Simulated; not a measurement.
# K2Cl2F8, a composed functional: a self-consistent calculation at fixed positions

Program: an electronic-structure code (development build), plane waves with its own PAW datasets. The cell is a known structure type with other elements put in, then strained and with its atoms displaced. It was generated, and needn't be a real material.

## Input

Lengths are in Å, energies in eV and positions fractional. Keys for the starting density, mixing and convergence are left out.

```yaml
crystal:
  lattice:
    - [0.003356, 6.299263, -0.044851]
    - [6.01548, 0.003356, -0.027942]
    - [3.034543, 3.191639, -5.465187]
  atoms:
    - { symbol: K, position: [0.992166, 0.998446, 0.003589] }
    - { symbol: K, position: [0.499682, 0.483081, 0.006828] }
    - { symbol: Cl, position: [0.736069, 0.22944, 0.532269] }
    - { symbol: Cl, position: [0.254381, 0.750935, 0.478897] }
    - { symbol: F, position: [0.805449, 0.272497, 0.718745] }
    - { symbol: F, position: [0.315823, 0.491035, 0.693957] }
    - { symbol: F, position: [0.467763, 0.993717, 0.703002] }
    - { symbol: F, position: [0.996515, 0.823244, 0.697857] }
    - { symbol: F, position: [0.67641, 0.497217, 0.305349] }
    - { symbol: F, position: [0.157896, 0.675267, 0.298927] }
    - { symbol: F, position: [0.016431, 0.208693, 0.286646] }
    - { symbol: F, position: [0.539207, 0.012153, 0.274919] }
kpoints:
  mp_grid: { grid: [4, 4, 4], shift: [0.5, 0.0, 0.5] }
magnetization:
  spin_polarized: false
scf:
  occupations: { method: fermi_dirac }
  lower_state_search: "off"
hamiltonian:
  pseudopotentials: { kind: paw }
  xc: { exchange: { rpw86: 0.52, b88: 0.48 }, correlation: lyp }
basis:
  ecutwfc: 420
```

## Result

- Free energy: -11778.3603 eV per cell, -981.5300 eV per atom (its zero depends on the PAW datasets)
- Energy extrapolated to zero smearing: -11778.2011 eV per cell
- Valence electrons: 88
- k-points at the start of the run: 32
- Spin: not polarised

Electrons near each atom are the smooth valence density's integral over a sphere (radii in Å: K 1.40, Cl 1.28, F 0.96). The spheres may overlap, only waves up to 11 Å⁻¹ are summed, and the values aren't ionic charges.

| Atom | Electrons |
|---|---|
| K 1 | 7.82 |
| K 2 | 7.80 |
| Cl 3 | 6.81 |
| Cl 4 | 6.40 |
| F 5 | 6.71 |
| F 6 | 6.63 |
| F 7 | 6.67 |
| F 8 | 6.62 |
| F 9 | 6.64 |
| F 10 | 6.63 |
| F 11 | 6.64 |
| F 12 | 6.64 |

Long-wave Fourier components of the smooth valence density, as the integral over the cell of the density times exp(-iG·r), in electrons:

| h k l | d, Å | Re | Im |
|---|---|---|---|
| 1 0 1 | 5.483 | 0.50 | 0.39 |
| 0 0 1 | 5.428 | -10.4 | -0.50 |
| 1 0 0 | 5.414 | 0.02 | 0.58 |
| 0 1 1 | 5.282 | 1.99 | 1.54 |
| 0 1 0 | 5.241 | 1.35 | -2.37 |
| 1 1 1 | 4.352 | -9.18 | 2.03 |
| 1 -1 0 | 4.348 | -9.99 | 0.73 |
| 1 1 2 | 3.424 | 22.4 | -0.53 |
| 1 -1 1 | 3.399 | 21.0 | 0.13 |
| 1 -1 -1 | 3.388 | 20.1 | -0.30 |
| 1 1 0 | 3.368 | 23.2 | 4.15 |
| 1 0 2 | 3.158 | -0.86 | 0.75 |
| 2 0 1 | 3.149 | -6.45 | -1.15 |
| 1 0 -1 | 3.118 | -0.40 | 1.65 |

This state isn't known to be the ground state.
